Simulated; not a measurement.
# F12Br4, a composed functional: a self-consistent calculation at fixed positions

Program: an electronic-structure code (development build), plane waves with its own PAW datasets. The cell is a slab in vacuum. It was generated, and needn't be a real material.

## Input

Lengths are in Å, energies in eV and positions fractional. Keys for the starting density, mixing and convergence are left out.

```yaml
crystal:
  lattice:
    - [4.389475, 0.0, 0.0]
    - [0.101573, 6.236417, 0.0]
    - [0.0, 0.0, 19.508412]
  atoms:
    - { symbol: F, position: [0.556088, 0.034141, 0.192014] }
    - { symbol: F, position: [0.325976, 0.045142, 0.387435] }
    - { symbol: F, position: [0.938679, 0.541568, 0.138533] }
    - { symbol: F, position: [0.621858, 0.535296, 0.355673] }
    - { symbol: F, position: [0.379327, 0.796985, 0.052369] }
    - { symbol: F, position: [0.033852, 0.792727, 0.2895] }
    - { symbol: F, position: [0.539141, 0.272615, 0.020551] }
    - { symbol: F, position: [0.173176, 0.28745, 0.255574] }
    - { symbol: F, position: [0.44457, 0.717899, 0.200631] }
    - { symbol: F, position: [0.199611, 0.734646, 0.432816] }
    - { symbol: F, position: [0.123879, 0.244243, 0.106777] }
    - { symbol: F, position: [0.792315, 0.18102, 0.323894] }
    - { symbol: Br, position: [0.635924, 0.934606, 0.011446] }
    - { symbol: Br, position: [0.311472, 0.943502, 0.235275] }
    - { symbol: Br, position: [0.236325, 0.448604, 0.079368] }
    - { symbol: Br, position: [0.923305, 0.448947, 0.311144] }
kpoints:
  mp_grid: { grid: [4, 3, 1], shift: [0.5, 0.5, 0.0] }
magnetization:
  spin_polarized: false
scf:
  occupations: { method: fermi_dirac }
  lower_state_search: "off"
hamiltonian:
  pseudopotentials: { kind: paw }
  xc: { exchange: r2scan, correlation: pbe }
basis:
  ecutwfc: 500
```

## Result

- Free energy: -20854.1146 eV per cell, -1303.3822 eV per atom (its zero depends on the PAW datasets)
- Energy extrapolated to zero smearing: -20853.9823 eV per cell
- Valence electrons: 112
- k-points at the start of the run: 6
- Spin: not polarised

Electrons near each atom are the smooth valence density's integral over a sphere (radii in Å: F 0.96, Br 1.40). The spheres may overlap, only waves up to 11 Å⁻¹ are summed, and the values aren't ionic charges.

| Atom | Electrons |
|---|---|
| F 1 | 7.05 |
| F 2 | 6.40 |
| F 3 | 6.73 |
| F 4 | 6.80 |
| F 5 | 6.85 |
| F 6 | 6.75 |
| F 7 | 6.70 |
| F 8 | 6.79 |
| F 9 | 6.84 |
| F 10 | 6.37 |
| F 11 | 7.02 |
| F 12 | 6.70 |
| Br 13 | 6.85 |
| Br 14 | 8.85 |
| Br 15 | 8.12 |
| Br 16 | 7.33 |

Long-wave Fourier components of the smooth valence density, as its integral over the cell times exp(-iG·r), in electrons:

| h k l | d, Å | Re | Im |
|---|---|---|---|
| 0 0 1 | 19.508 | 17.6 | -75.5 |
| 0 0 2 | 9.754 | -12.1 | -3.00 |
| 0 0 3 | 6.503 | 18.6 | -11.6 |
| 0 1 0 | 6.236 | 2.16 | 0.85 |
| 0 1 1 | 5.940 | -0.40 | -6.05 |
| 0 1 -1 | 5.940 | -0.36 | -5.54 |
| 0 1 2 | 5.254 | -2.20 | 4.74 |
| 0 1 -2 | 5.254 | 1.04 | -2.00 |
| 0 0 4 | 4.877 | 1.09 | -13.0 |
| 0 1 3 | 4.501 | 1.76 | -1.37 |
| 0 1 -3 | 4.501 | 0.61 | -15.8 |
| 1 0 0 | 4.389 | -7.22 | -15.3 |
| 1 0 1 | 4.282 | -19.9 | -2.29 |
| 1 0 -1 | 4.282 | -0.29 | 0.74 |

This state isn't known to be the ground state.
